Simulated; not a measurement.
# Au4In6Se, r2SCAN: a self-consistent calculation at fixed positions

Program: an electronic-structure code (development build), plane waves with its own PAW datasets. The cell is a crystal's, with a point defect. It was generated, and needn't be a real material.

## Input

Lengths are in Å, energies in eV and positions fractional. Keys for the starting density, mixing and convergence are left out.

```yaml
crystal:
  lattice:
    - [7.983293, 0.013265, 0.006854]
    - [-3.980159, 6.904387, 0.071024]
    - [0.003778, 0.04738, 4.424288]
  atoms:
    - { symbol: Au, position: [0.328498, 0.683804, 0.085975] }
    - { symbol: In, position: [0.788845, 0.136197, 0.555122] }
    - { symbol: Au, position: [0.428442, 0.204489, 0.516385] }
    - { symbol: Au, position: [0.790191, 0.618444, 0.469685] }
    - { symbol: Au, position: [0.185856, 0.75588, 0.497926] }
    - { symbol: In, position: [0.580144, 0.793866, 0.51343] }
    - { symbol: In, position: [0.203176, 0.393734, 0.527001] }
    - { symbol: In, position: [0.546276, 0.498145, 0.977081] }
    - { symbol: In, position: [0.920811, 0.416087, 0.9855] }
    - { symbol: In, position: [0.530428, 0.112199, 0.998833] }
    - { symbol: Se, position: [0.005412, 0.994795, 0.984178] }
kpoints:
  mp_grid: { grid: [3, 3, 4], shift: [0.5, 0.0, 0.0] }
magnetization:
  spin_polarized: false
scf:
  occupations: { method: fermi_dirac }
  lower_state_search: "off"
hamiltonian:
  pseudopotentials: { kind: paw }
  xc: r2scan
total_charge: 1
basis:
  ecutwfc: 500
```

## Result

- Free energy: -91813.5332 eV per cell, -8346.6848 eV per atom (its zero depends on the PAW datasets)
- Energy extrapolated to zero smearing: -91813.4536 eV per cell
- Valence electrons: 169
- k-points at the start of the run: 19
- Spin: not polarised

Electrons near each atom are the smooth valence density's integral over a sphere (radii in Å: Au 1.40, In 1.40, Se 1.40). The spheres may overlap, only waves up to 11 Å⁻¹ are summed, and the values aren't ionic charges.

| Atom | Electrons |
|---|---|
| Au 1 | 18.11 |
| In 2 | 11.66 |
| Au 3 | 17.92 |
| Au 4 | 17.82 |
| Au 5 | 17.91 |
| In 6 | 11.69 |
| In 7 | 11.41 |
| In 8 | 11.45 |
| In 9 | 11.42 |
| In 10 | 11.60 |
| Se 11 | 14.66 |

Long-wave Fourier components of the smooth valence density, as its integral over the cell times exp(-iG·r), in electrons:

| h k l | d, Å | Re | Im |
|---|---|---|---|
| 1 0 0 | 6.923 | -13.9 | -5.66 |
| 0 1 0 | 6.910 | -10.3 | 10.5 |
| 1 -1 0 | 6.903 | -10.7 | -4.42 |
| 0 0 1 | 4.423 | -18.2 | 0.24 |
| 1 1 0 | 3.996 | 11.2 | 6.55 |
| 2 -1 0 | 3.992 | 8.96 | 18.7 |
| 1 -2 0 | 3.984 | 8.60 | 3.88 |
| 0 1 1 | 3.762 | 15.2 | -0.20 |
| 1 0 1 | 3.748 | -1.79 | 1.61 |
| 1 -1 -1 | 3.740 | -0.22 | 5.39 |
| 1 -1 1 | 3.709 | 0.78 | 13.5 |
| 1 0 -1 | 3.707 | 9.92 | -3.38 |
| 0 1 -1 | 3.690 | -10.2 | -11.1 |
| 2 0 0 | 3.461 | 1.68 | 8.57 |

This state isn't known to be the ground state.
